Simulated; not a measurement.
# Na2Sc2O3, a composed functional: a self-consistent calculation at fixed positions

Program: an electronic-structure code (development build), plane waves with its own PAW datasets. The cell is a crystal's, with a point defect. It was generated, and needn't be a real material.

## Input

Lengths are in Å, energies in eV and positions fractional. Keys for the starting density, mixing and convergence are left out.

```yaml
crystal:
  lattice:
    - [4.823831, 2.69992, -0.230064]
    - [-1.569872, 2.633977, -0.098051]
    - [-0.132105, -2.026196, 5.418756]
  atoms:
    - { symbol: Na, position: [0.259885, 0.773203, 0.499141] }
    - { symbol: Na, position: [0.762599, 0.252231, 0.49003] }
    - { symbol: Sc, position: [0.99707, 0.998476, 0.004403] }
    - { symbol: Sc, position: [0.489973, 0.492102, 0.987034] }
    - { symbol: O, position: [0.636583, 0.891279, 0.788362] }
    - { symbol: O, position: [0.36463, 0.097544, 0.226006] }
    - { symbol: O, position: [0.853256, 0.603052, 0.215453] }
kpoints:
  mp_grid: { grid: [4, 6, 4], shift: [0.5, 0.0, 0.5] }
magnetization:
  spin_polarized: false
scf:
  occupations: { method: fermi_dirac }
  lower_state_search: "off"
hamiltonian:
  pseudopotentials: { kind: paw }
  xc: { exchange: r2scan, correlation: pbesol }
basis:
  ecutwfc: 500
```

## Result

- Free energy: -8988.4495 eV per cell, -1284.0642 eV per atom (its zero depends on the PAW datasets)
- Energy extrapolated to zero smearing: -8988.4433 eV per cell
- Valence electrons: 58
- k-points at the start of the run: 48
- Spin: not polarised

Electrons near each atom are the smooth valence density's integral over a sphere (radii in Å: Na 1.40, Sc 1.40, O 0.95). The spheres may overlap, only waves up to 11 Å⁻¹ are summed, and the values aren't ionic charges.

| Atom | Electrons |
|---|---|
| Na 1 | 8.54 |
| Na 2 | 8.53 |
| Sc 3 | 9.86 |
| Sc 4 | 9.83 |
| O 5 | 5.78 |
| O 6 | 5.75 |
| O 7 | 5.77 |

Long-wave Fourier components of the smooth valence density, as its integral over the cell times exp(-iG·r), in electrons:

| h k l | d, Å | Re | Im |
|---|---|---|---|
| 1 0 0 | 5.354 | -3.70 | 3.99 |
| 0 0 1 | 5.309 | 5.13 | -5.52 |
| 1 0 -1 | 4.356 | 2.45 | 4.74 |
| 1 0 1 | 3.370 | -3.46 | -2.60 |
| 0 1 -1 | 2.993 | 2.70 | -1.89 |
| 0 1 0 | 2.891 | 4.35 | 2.54 |
| 2 0 0 | 2.677 | -3.66 | 6.57 |
| 2 0 -1 | 2.675 | 10.9 | -2.21 |
| 1 -1 0 | 2.666 | -1.94 | -4.03 |
| 1 0 -2 | 2.659 | 4.44 | -0.39 |
| 0 0 2 | 2.654 | 12.2 | 0.51 |
| 1 1 -1 | 2.647 | -0.97 | -1.22 |
| 1 -1 1 | 2.579 | 11.2 | 0.80 |
| 1 1 0 | 2.437 | 10.9 | -2.41 |

This state isn't known to be the ground state.
